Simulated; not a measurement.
# WSr2O6Co, r2SCAN: a self-consistent calculation at fixed positions

Program: an electronic-structure code (development build), plane waves with its own PAW datasets. The cell is strained, with displaced atoms. It was generated, and needn't be a real material.

## Input

Lengths are in Å, energies in eV and positions fractional. Keys for the starting density, mixing and convergence are left out.

```yaml
crystal:
  lattice:
    - [0.03424, 4.159093, 4.146335]
    - [4.056523, 0.130641, 4.049933]
    - [4.126109, 4.132278, 0.061055]
  atoms:
    - { symbol: W, position: [0.998532, 0.001389, 0.989191] }
    - { symbol: Sr, position: [0.266003, 0.236759, 0.25241] }
    - { symbol: Sr, position: [0.754429, 0.747842, 0.741715] }
    - { symbol: O, position: [0.727606, 0.259369, 0.253827] }
    - { symbol: O, position: [0.263602, 0.740313, 0.248281] }
    - { symbol: O, position: [0.264038, 0.757106, 0.74766] }
    - { symbol: O, position: [0.727192, 0.268951, 0.754201] }
    - { symbol: O, position: [0.24437, 0.260408, 0.75705] }
    - { symbol: O, position: [0.742107, 0.744133, 0.226438] }
    - { symbol: Co, position: [0.497482, 0.491788, 0.505291] }
kpoints:
  mp_grid: { grid: [4, 4, 4], shift: [0.0, 0.0, 0.5] }
magnetization:
  spin_polarized: false
scf:
  occupations: { method: fermi_dirac }
  lower_state_search: "off"
hamiltonian:
  pseudopotentials: { kind: paw }
  xc: r2scan
basis:
  ecutwfc: 500
```

## Result

- Free energy: -26057.8650 eV per cell, -2605.7865 eV per atom (its zero depends on the PAW datasets)
- Energy extrapolated to zero smearing: -26057.7729 eV per cell
- Valence electrons: 87
- k-points at the start of the run: 32
- Spin: not polarised

Electrons near each atom are the smooth valence density's integral over a sphere (radii in Å: W 1.40, Sr 1.40, O 0.95, Co 1.39). The spheres may overlap, only waves up to 11 Å⁻¹ are summed, and the values aren't ionic charges.

| Atom | Electrons |
|---|---|
| W 1 | 12.41 |
| Sr 2 | 7.96 |
| Sr 3 | 7.96 |
| O 4 | 5.66 |
| O 5 | 5.65 |
| O 6 | 5.69 |
| O 7 | 5.68 |
| O 8 | 5.68 |
| O 9 | 5.66 |
| Co 10 | 17.03 |

Long-wave Fourier components of the smooth valence density, as the integral over the cell of the density times exp(-iG·r), in electrons:

| h k l | d, Å | Re | Im |
|---|---|---|---|
| 1 1 1 | 4.790 | -4.75 | -0.02 |
| 1 0 0 | 4.737 | -7.55 | -0.15 |
| 0 0 1 | 4.696 | -3.92 | 1.15 |
| 0 1 0 | 4.590 | -5.65 | -0.78 |
| 1 0 1 | 4.077 | 21.3 | 2.04 |
| 0 1 1 | 4.073 | 21.2 | 0.57 |
| 1 1 0 | 4.065 | 21.3 | 0.59 |
| 2 1 1 | 2.936 | 19.3 | -0.70 |
| 1 1 2 | 2.919 | 18.8 | 2.73 |
| 1 0 -1 | 2.891 | 19.0 | -0.41 |
| 1 2 1 | 2.864 | 19.0 | 1.73 |
| 1 -1 0 | 2.845 | 18.9 | -1.98 |
| 0 1 -1 | 2.824 | 18.5 | 1.14 |
| 2 1 2 | 2.500 | -6.19 | 0.34 |

This state isn't known to be the ground state. Spin polarisation was switched off, and a magnetic state may lie much lower.
